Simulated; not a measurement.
# FeP, PBE +U: a self-consistent calculation at fixed positions

Program: an electronic-structure code (development build), plane waves with its own PAW datasets. The cell is a known structure type with other elements put in, at an estimated volume. It was generated, and needn't be a real material.

## Input

Lengths are in Å, energies in eV and positions fractional. Keys for the starting density, mixing and convergence are left out.

```yaml
crystal:
  lattice:
    - [0.0, 2.55008076, 2.55008076]
    - [2.55008076, 0.0, 2.55008076]
    - [2.55008076, 2.55008076, 0.0]
  atoms:
    - { symbol: Fe, position: [0.0, 0.0, 0.0], spin: 5.0 }
    - { symbol: P, position: [0.5, 0.5, 0.5] }
kpoints:
  mp_grid: { grid: [6, 6, 6], shift: [0.0, 0.0, 0.0] }
magnetization:
  spin_polarized: true
scf:
  occupations: { method: fermi_dirac, width: 0.0106 }
hamiltonian:
  pseudopotentials: { kind: paw }
  xc: pbe
  hubbard:
    projectors: all-electron-ortho-atomic
    sites: [{ species: Fe, l: d, u_eff: 5.99 }]
basis:
  ecutwfc: 420
```

## Result

- Free energy: -5233.2948 eV per cell, -2616.6474 eV per atom (its zero depends on the PAW datasets)
- Energy extrapolated to zero smearing: -5233.2944 eV per cell
- Valence electrons: 21
- k-points at the start of the run: 112 (the crystal's symmetry wasn't imposed)
- Spin: collinear
- Total spin moment of the cell: about 3.0 μB

Electrons near each atom are the smooth valence density's integral over a sphere (radii in Å: Fe 1.40, P 1.39). The spheres may overlap, only waves up to 11 Å⁻¹ are summed, and the values aren't ionic charges. The spin moments are the program's own, from other spheres that don't overlap.

| Atom | Electrons | Spin moment, μB |
|---|---|---|
| Fe 1 | 15.23 | 3.38 |
| P 2 | 4.54 | -0.33 |

Eigenvalues of the Hubbard occupation matrices (spin up; spin down):

- Fe 1 3d: 0.96 0.96 0.99 1.00 1.00; 0.04 0.04 0.17 0.22 0.98

Long-wave Fourier components of the smooth valence density, as its integral over the cell times exp(-iG·r), in electrons:

| h k l | d, Å | Re | Im |
|---|---|---|---|
| 0 0 1 | 2.945 | 9.51 | 0.00 |
| 0 1 0 | 2.945 | 9.51 | 0.00 |
| 1 0 0 | 2.945 | 9.44 | 0.00 |
| 1 1 1 | 2.945 | 9.44 | 0.00 |
| 0 1 1 | 2.550 | 11.3 | 0.00 |
| 1 0 1 | 2.550 | 11.4 | 0.00 |
| 1 1 0 | 2.550 | 11.4 | 0.00 |
| 1 2 1 | 1.803 | 7.62 | 0.00 |
| 2 1 1 | 1.803 | 7.46 | 0.00 |
| 0 1 -1 | 1.803 | 7.82 | 0.00 |
| 1 0 -1 | 1.803 | 7.62 | 0.00 |
| 1 1 2 | 1.803 | 7.62 | 0.00 |
| 1 -1 0 | 1.803 | 7.62 | 0.00 |
| 0 1 2 | 1.538 | 6.29 | 0.00 |

This state isn't known to be the ground state.
